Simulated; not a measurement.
# P4, a composed functional: a self-consistent calculation at fixed positions

Program: an electronic-structure code (development build), plane waves with its own PAW datasets. The cell matches entry 9012486 of the Crystallography Open Database, at 1.043 times its volume per atom.

## Input

Lengths are in Å, energies in eV and positions fractional. Keys for the starting density, mixing and convergence are left out.

```yaml
crystal:
  lattice:
    - [1.67994523, 5.31013381, 0.0]
    - [1.67994523, -5.31013381, 0.0]
    - [0.0, 0.0, -4.43550564]
  atoms:
    - { symbol: P, position: [0.1034, 0.8966, 0.9194] }
    - { symbol: P, position: [0.3966, 0.6034, 0.4194] }
    - { symbol: P, position: [0.8966, 0.1034, 0.0806] }
    - { symbol: P, position: [0.6034, 0.3966, 0.5806] }
kpoints:
  mp_grid: { grid: [6, 6, 4], shift: [0.0, 0.0, 0.0] }
magnetization:
  spin_polarized: false
scf:
  occupations: { method: fermi_dirac }
  lower_state_search: "off"
hamiltonian:
  pseudopotentials: { kind: paw }
  xc: { exchange: { rpw86: 0.54, pbe: 0.46 }, correlation: lyp }
basis:
  ecutwfc: 420
```

## Result

- Free energy: -3054.5125 eV per cell, -763.6281 eV per atom (its zero depends on the PAW datasets)
- Energy extrapolated to zero smearing: -3054.5098 eV per cell
- Valence electrons: 20
- k-points at the start of the run: 39
- Spin: not polarised

Electrons near each atom are the smooth valence density's integral over a sphere (radii in Å: P 1.39). The spheres may overlap, only waves up to 11 Å⁻¹ are summed, and the values aren't ionic charges.

| Atom | Electrons |
|---|---|
| P 1 | 4.65 |
| P 2 | 4.65 |
| P 3 | 4.65 |
| P 4 | 4.65 |

Long-wave Fourier components of the smooth valence density, as its integral over the cell times exp(-iG·r), in electrons:

| h k l | d, Å | Re | Im |
|---|---|---|---|
| 1 -1 0 | 5.310 | 3.72 | 0.00 |
| 1 -1 1 | 3.404 | 4.11 | 0.00 |
| 1 -1 -1 | 3.404 | -4.11 | 0.00 |
| 2 -2 0 | 2.655 | -4.40 | 0.00 |
| 0 1 1 | 2.597 | 3.55 | 0.00 |
| 0 1 -1 | 2.597 | 3.55 | 0.00 |
| 1 0 1 | 2.597 | 3.55 | 0.00 |
| 1 0 -1 | 2.597 | 3.55 | 0.00 |
| 2 -2 1 | 2.278 | 0.99 | 0.00 |
| 2 -2 -1 | 2.278 | -0.99 | 0.00 |
| 0 0 2 | 2.218 | 1.38 | 0.00 |
| 1 -2 1 | 2.136 | -0.77 | 0.00 |
| 1 -2 -1 | 2.136 | -0.77 | 0.00 |
| 2 -1 1 | 2.136 | -0.77 | 0.00 |

This state isn't known to be the ground state.
